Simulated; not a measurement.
# GePt3, r2SCAN: a self-consistent calculation at fixed positions

Program: an electronic-structure code (development build), plane waves with its own PAW datasets. The cell is a known structure type with other elements put in, at an estimated volume. It was generated, and needn't be a real material.

## Input

Lengths are in Å, energies in eV and positions fractional. Keys for the starting density, mixing and convergence are left out.

```yaml
crystal:
  lattice:
    - [3.972801, 0.0, 0.0]
    - [0.0, 3.972801, 0.0]
    - [0.0, 0.0, 3.808974]
  atoms:
    - { symbol: Ge, position: [0.0, 0.0, 0.0] }
    - { symbol: Pt, position: [0.5, 0.5, 0.0] }
    - { symbol: Pt, position: [0.0, 0.5, 0.5] }
    - { symbol: Pt, position: [0.5, 0.0, 0.5] }
kpoints:
  mp_grid: { grid: [5, 5, 5], shift: [0.5, 0.5, 0.0] }
magnetization:
  spin_polarized: false
scf:
  occupations: { method: fermi_dirac, width: 0.0485 }
  lower_state_search: "off"
hamiltonian:
  pseudopotentials: { kind: paw }
  xc: r2scan
basis:
  ecutwfc: 500
```

## Result

- Free energy: -41914.0806 eV per cell, -10478.5202 eV per atom (its zero depends on the PAW datasets)
- Energy extrapolated to zero smearing: -41914.0738 eV per cell
- Valence electrons: 68
- k-points at the start of the run: 18
- Spin: not polarised

Electrons near each atom are the smooth valence density's integral over a sphere (radii in Å: Ge 1.40, Pt 1.40). The spheres may overlap, only waves up to 11 Å⁻¹ are summed, and the values aren't ionic charges.

| Atom | Electrons |
|---|---|
| Ge 1 | 12.96 |
| Pt 2 | 17.13 |
| Pt 3 | 17.17 |
| Pt 4 | 17.17 |

Long-wave Fourier components of the smooth valence density, as the integral over the cell of the density times exp(-iG·r), in electrons:

| h k l | d, Å | Re | Im |
|---|---|---|---|
| 0 1 0 | 3.973 | -2.39 | 0.00 |
| 1 0 0 | 3.973 | -2.39 | 0.00 |
| 0 0 1 | 3.809 | -2.25 | 0.00 |
| 1 1 0 | 2.809 | -0.98 | 0.00 |
| 1 -1 0 | 2.809 | -0.98 | 0.00 |
| 0 1 1 | 2.749 | -0.88 | 0.00 |
| 0 1 -1 | 2.749 | -0.88 | 0.00 |
| 1 0 1 | 2.749 | -0.88 | 0.00 |
| 1 0 -1 | 2.749 | -0.88 | 0.00 |
| 1 1 1 | 2.261 | 31.3 | 0.00 |
| 1 1 -1 | 2.261 | 31.3 | 0.00 |
| 1 -1 1 | 2.261 | 31.3 | 0.00 |
| 1 -1 -1 | 2.261 | 31.3 | 0.00 |
| 0 2 0 | 1.986 | 26.2 | 0.00 |

This state isn't known to be the ground state.
